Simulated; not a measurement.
# CsIrO3, B3LYP5: a self-consistent calculation at fixed positions

Program: an electronic-structure code (development build), plane waves with its own PAW datasets. The cell is a known structure type with other elements put in, at an estimated volume. It was generated, and needn't be a real material.

## Input

Lengths are in Å, energies in eV and positions fractional. Keys for the starting density, mixing and convergence are left out.

```yaml
crystal:
  lattice:
    - [4.105479, 0.0, 0.0]
    - [0.0, 4.105479, 0.0]
    - [0.0, 0.0, 4.105479]
  atoms:
    - { symbol: Cs, position: [0.5, 0.5, 0.5] }
    - { symbol: Ir, position: [0.0, 0.0, 0.0] }
    - { symbol: O, position: [0.0, 0.5, 0.0] }
    - { symbol: O, position: [0.5, 0.0, 0.0] }
    - { symbol: O, position: [0.0, 0.0, 0.5] }
kpoints:
  mp_grid: { grid: [3, 3, 3], shift: [0, 0, 0] }
magnetization:
  spin_polarized: false
scf:
  occupations: { method: fermi_dirac }
hamiltonian:
  pseudopotentials: { kind: paw }
  xc: b3lyp5
basis:
  ecutwfc: 420
```

## Result

The hybrid ran on the mesh above. Its free energy and density were then corrected to a 5×5×5 mesh, by adding the change that a BLYP run showed between the two meshes.

- Free energy: -19321.0461 eV per cell, -3864.2092 eV per atom (its zero depends on the PAW datasets)
- Valence electrons: 44
- k-points at the start of the run: 4
- Spin: not polarised

Electrons near each atom are the smooth valence density's integral over a sphere (radii in Å: Cs 1.40, Ir 1.40, O 0.95). The spheres may overlap, only waves up to 11 Å⁻¹ are summed, and the values aren't ionic charges.

| Atom | Electrons |
|---|---|
| Cs 1 | 6.81 |
| Ir 2 | 15.93 |
| O 3 | 5.64 |
| O 4 | 5.64 |
| O 5 | 5.64 |

Long-wave Fourier components of the smooth valence density, as its integral over the cell times exp(-iG·r), in electrons:

| h k l | d, Å | Re | Im |
|---|---|---|---|
| 0 0 1 | 4.106 | 12.4 | 0.00 |
| 0 1 0 | 4.106 | 12.4 | 0.00 |
| 1 0 0 | 4.106 | 12.4 | 0.00 |
| 0 1 1 | 2.903 | 7.76 | 0.00 |
| 0 1 -1 | 2.903 | 7.76 | 0.00 |
| 1 0 1 | 2.903 | 7.76 | 0.00 |
| 1 0 -1 | 2.903 | 7.76 | 0.00 |
| 1 1 0 | 2.903 | 7.76 | 0.00 |
| 1 -1 0 | 2.903 | 7.76 | 0.00 |
| 1 1 1 | 2.370 | -5.15 | 0.00 |
| 1 1 -1 | 2.370 | -5.15 | 0.00 |
| 1 -1 1 | 2.370 | -5.15 | 0.00 |
| 1 -1 -1 | 2.370 | -5.15 | 0.00 |
| 0 0 2 | 2.053 | 16.0 | 0.00 |

This state isn't known to be the ground state.
